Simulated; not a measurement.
# TmHg8, r2SCAN: a self-consistent calculation at fixed positions

Program: an electronic-structure code (development build), plane waves with its own PAW datasets. The system is an isolated atom, molecule or cluster in a periodic box.

## Input

Lengths are in Å, energies in eV and positions fractional. Keys for the starting density, mixing and convergence are left out.

```yaml
crystal:
  lattice:
    - [12.49639, 0.0, 0.0]
    - [0.0, 12.49639, 0.0]
    - [0.0, 0.0, 12.49639]
  atoms:
    - { symbol: Tm, position: [0.5, 0.5, 0.5] }
    - { symbol: Hg, position: [0.357788989, 0.357788989, 0.357788989] }
    - { symbol: Hg, position: [0.357788989, 0.357788989, 0.642211011] }
    - { symbol: Hg, position: [0.357788989, 0.642211011, 0.357788989] }
    - { symbol: Hg, position: [0.357788989, 0.642211011, 0.642211011] }
    - { symbol: Hg, position: [0.642211011, 0.357788989, 0.357788989] }
    - { symbol: Hg, position: [0.642211011, 0.357788989, 0.642211011] }
    - { symbol: Hg, position: [0.642211011, 0.642211011, 0.357788989] }
    - { symbol: Hg, position: [0.642211011, 0.642211011, 0.642211011] }
kpoints:
  mp_grid: { grid: [1, 1, 1], shift: [0.0, 0.0, 0.0] }
magnetization:
  spin_polarized: false
scf:
  occupations: { method: fermi_dirac, width: 0.0185 }
hamiltonian:
  pseudopotentials: { kind: paw }
  xc: r2scan
basis:
  ecutwfc: 500
```

## Result

- Free energy: -123540.7387 eV per cell, -13726.7487 eV per atom (its zero depends on the PAW datasets)
- Energy extrapolated to zero smearing: -123540.7065 eV per cell
- Valence electrons: 183
- k-points at the start of the run: 1 (the crystal's symmetry wasn't imposed)
- Spin: not polarised

Electrons near each atom are the smooth valence density's integral over a sphere (radii in Å: Tm 1.40, Hg 1.40). The spheres may overlap, only waves up to 11 Å⁻¹ are summed, and the values aren't ionic charges.

| Atom | Electrons |
|---|---|
| Tm 1 | 20.91 |
| Hg 2 | 18.53 |
| Hg 3 | 18.53 |
| Hg 4 | 18.53 |
| Hg 5 | 18.53 |
| Hg 6 | 18.53 |
| Hg 7 | 18.53 |
| Hg 8 | 18.53 |
| Hg 9 | 18.53 |

Long-wave Fourier components of the smooth valence density, as its integral over the cell times exp(-iG·r), in electrons:

| h k l | d, Å | Re | Im |
|---|---|---|---|
| 0 0 1 | 12.496 | -119 | 0.00 |
| 0 1 0 | 12.496 | -119 | 0.00 |
| 1 0 0 | 12.496 | -119 | 0.00 |
| 0 1 1 | 8.836 | 80.8 | 0.00 |
| 0 1 -1 | 8.836 | 80.8 | 0.00 |
| 1 0 1 | 8.836 | 80.8 | 0.00 |
| 1 0 -1 | 8.836 | 80.8 | 0.00 |
| 1 1 0 | 8.836 | 80.8 | 0.00 |
| 1 -1 0 | 8.836 | 80.8 | 0.00 |
| 1 1 1 | 7.215 | -57.1 | 0.00 |
| 1 1 -1 | 7.215 | -57.1 | 0.00 |
| 1 -1 1 | 7.215 | -57.1 | 0.00 |
| 1 -1 -1 | 7.215 | -57.1 | 0.00 |
| 0 0 2 | 6.248 | -9.92 | 0.00 |

This state isn't known to be the ground state.
